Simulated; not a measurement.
# P4K3Pd2, r2SCAN: a self-consistent calculation at fixed positions

Program: an electronic-structure code (development build), plane waves with its own PAW datasets. The cell is a crystal's, with a point defect. It was generated, and needn't be a real material.

## Input

Lengths are in Å, energies in eV and positions fractional. Keys for the starting density, mixing and convergence are left out.

```yaml
crystal:
  lattice:
    - [6.350073, -0.009853, 0.115354]
    - [3.18581, -6.967977, 0.005416]
    - [-0.107095, -0.044372, -6.071323]
  atoms:
    - { symbol: P, position: [0.28771, 0.777162, 0.729207] }
    - { symbol: P, position: [0.705673, 0.205508, 0.272893] }
    - { symbol: P, position: [0.109404, 0.19871, 0.271486] }
    - { symbol: P, position: [0.904738, 0.809647, 0.757527] }
    - { symbol: K, position: [0.60907, 0.82143, 0.221381] }
    - { symbol: Pd, position: [0.048519, 0.984298, 0.984522] }
    - { symbol: Pd, position: [0.019199, 0.006161, 0.506232] }
    - { symbol: K, position: [0.71561, 0.574635, 0.707797] }
    - { symbol: K, position: [0.268113, 0.428587, 0.249337] }
kpoints:
  mp_grid: { grid: [3, 3, 3], shift: [0.5, 0.0, 0.0] }
magnetization:
  spin_polarized: false
scf:
  occupations: { method: fermi_dirac }
  lower_state_search: "off"
hamiltonian:
  pseudopotentials: { kind: paw }
  xc: r2scan
basis:
  ecutwfc: 500
```

## Result

- Free energy: -21634.7029 eV per cell, -2403.8559 eV per atom (its zero depends on the PAW datasets)
- Energy extrapolated to zero smearing: -21634.6153 eV per cell
- Valence electrons: 83
- k-points at the start of the run: 14
- Spin: not polarised

Electrons near each atom are the smooth valence density's integral over a sphere (radii in Å: P 1.39, K 1.40, Pd 1.40). The spheres may overlap, only waves up to 11 Å⁻¹ are summed, and the values aren't ionic charges.

| Atom | Electrons |
|---|---|
| P 1 | 4.77 |
| P 2 | 4.39 |
| P 3 | 4.58 |
| P 4 | 4.61 |
| K 5 | 7.82 |
| Pd 6 | 17.38 |
| Pd 7 | 17.59 |
| K 8 | 8.04 |
| K 9 | 8.08 |

Long-wave Fourier components of the smooth valence density, as its integral over the cell times exp(-iG·r), in electrons:

| h k l | d, Å | Re | Im |
|---|---|---|---|
| 0 1 0 | 6.963 | 27.2 | 8.03 |
| 0 0 1 | 6.068 | -2.06 | -5.29 |
| 1 1 0 | 5.783 | 24.9 | -8.30 |
| 1 0 0 | 5.768 | 27.0 | -2.53 |
| 0 1 1 | 4.609 | -10.9 | 2.15 |
| 0 1 -1 | 4.541 | 14.0 | 3.62 |
| 1 0 -1 | 4.264 | 4.71 | -9.67 |
| 1 1 -1 | 4.243 | -8.21 | -7.74 |
| 1 1 1 | 4.132 | 5.39 | 9.56 |
| 1 0 1 | 4.102 | -6.86 | 3.15 |
| 1 2 0 | 3.753 | 32.6 | -8.82 |
| 1 -1 0 | 3.740 | 33.1 | -0.13 |
| 0 2 0 | 3.481 | 21.0 | 5.63 |
| 1 -1 -1 | 3.232 | -17.4 | -2.77 |

This state isn't known to be the ground state.
